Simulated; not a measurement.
# Sb2La4, r2SCAN0: a self-consistent calculation at fixed positions

Program: an electronic-structure code (development build), plane waves with its own PAW datasets. The cell is strained, with displaced atoms. It was generated, and needn't be a real material.

## Input

Lengths are in Å, energies in eV and positions fractional. Keys for the starting density, mixing and convergence are left out.

```yaml
crystal:
  lattice:
    - [0.031396, 4.600212, -0.048459]
    - [4.694248, 0.031396, -0.086279]
    - [2.531485, 2.410534, -9.007618]
  atoms:
    - { symbol: Sb, position: [0.129999, 0.116991, 0.751133] }
    - { symbol: Sb, position: [0.841667, 0.816402, 0.302646] }
    - { symbol: La, position: [0.53215, 0.994496, 0.983215] }
    - { symbol: La, position: [0.014755, 0.49655, 1.7e-05] }
    - { symbol: La, position: [0.317443, 0.305301, 0.337395] }
    - { symbol: La, position: [0.712388, 0.743037, 0.647575] }
kpoints:
  mp_grid: { grid: [3, 3, 1], shift: [0, 0, 0] }
magnetization:
  spin_polarized: false
scf:
  occupations: { method: fermi_dirac }
hamiltonian:
  pseudopotentials: { kind: paw }
  xc: r2scan0
basis:
  ecutwfc: 500
```

## Result

The hybrid ran on the mesh above. Its free energy and density were then corrected to a 4×4×2 mesh, by adding the change that an r2SCAN run showed between the two meshes.

- Free energy: -38062.2592 eV per cell, -6343.7099 eV per atom (its zero depends on the PAW datasets)
- Valence electrons: 74
- k-points at the start of the run: 5
- Spin: not polarised

Electrons near each atom are the smooth valence density's integral over a sphere (radii in Å: Sb 1.40, La 1.40). The spheres may overlap, only waves up to 11 Å⁻¹ are summed, and the values aren't ionic charges.

| Atom | Electrons |
|---|---|
| Sb 1 | 13.34 |
| Sb 2 | 13.26 |
| La 3 | 8.35 |
| La 4 | 8.33 |
| La 5 | 8.13 |
| La 6 | 8.14 |

Long-wave Fourier components of the smooth valence density, as its integral over the cell times exp(-iG·r), in electrons:

| h k l | d, Å | Re | Im |
|---|---|---|---|
| 0 0 1 | 8.934 | 4.02 | 1.27 |
| 0 1 1 | 4.580 | 6.98 | 2.46 |
| 0 1 0 | 4.497 | 10.8 | 3.41 |
| 1 0 1 | 4.476 | 7.70 | -0.79 |
| 0 0 2 | 4.467 | -12.5 | 8.31 |
| 1 0 0 | 4.432 | 10.0 | 2.39 |
| 0 1 2 | 3.754 | -6.66 | 2.82 |
| 1 0 2 | 3.677 | -6.41 | 3.74 |
| 0 1 -1 | 3.621 | -7.79 | -9.26 |
| 1 0 -1 | 3.604 | -7.34 | -4.84 |
| 1 1 1 | 3.306 | 18.1 | 1.48 |
| 1 -1 0 | 3.263 | 19.0 | -0.24 |
| 1 1 2 | 3.143 | -10.4 | 0.24 |
| 1 -1 -1 | 3.076 | -13.7 | 1.66 |

This state isn't known to be the ground state.
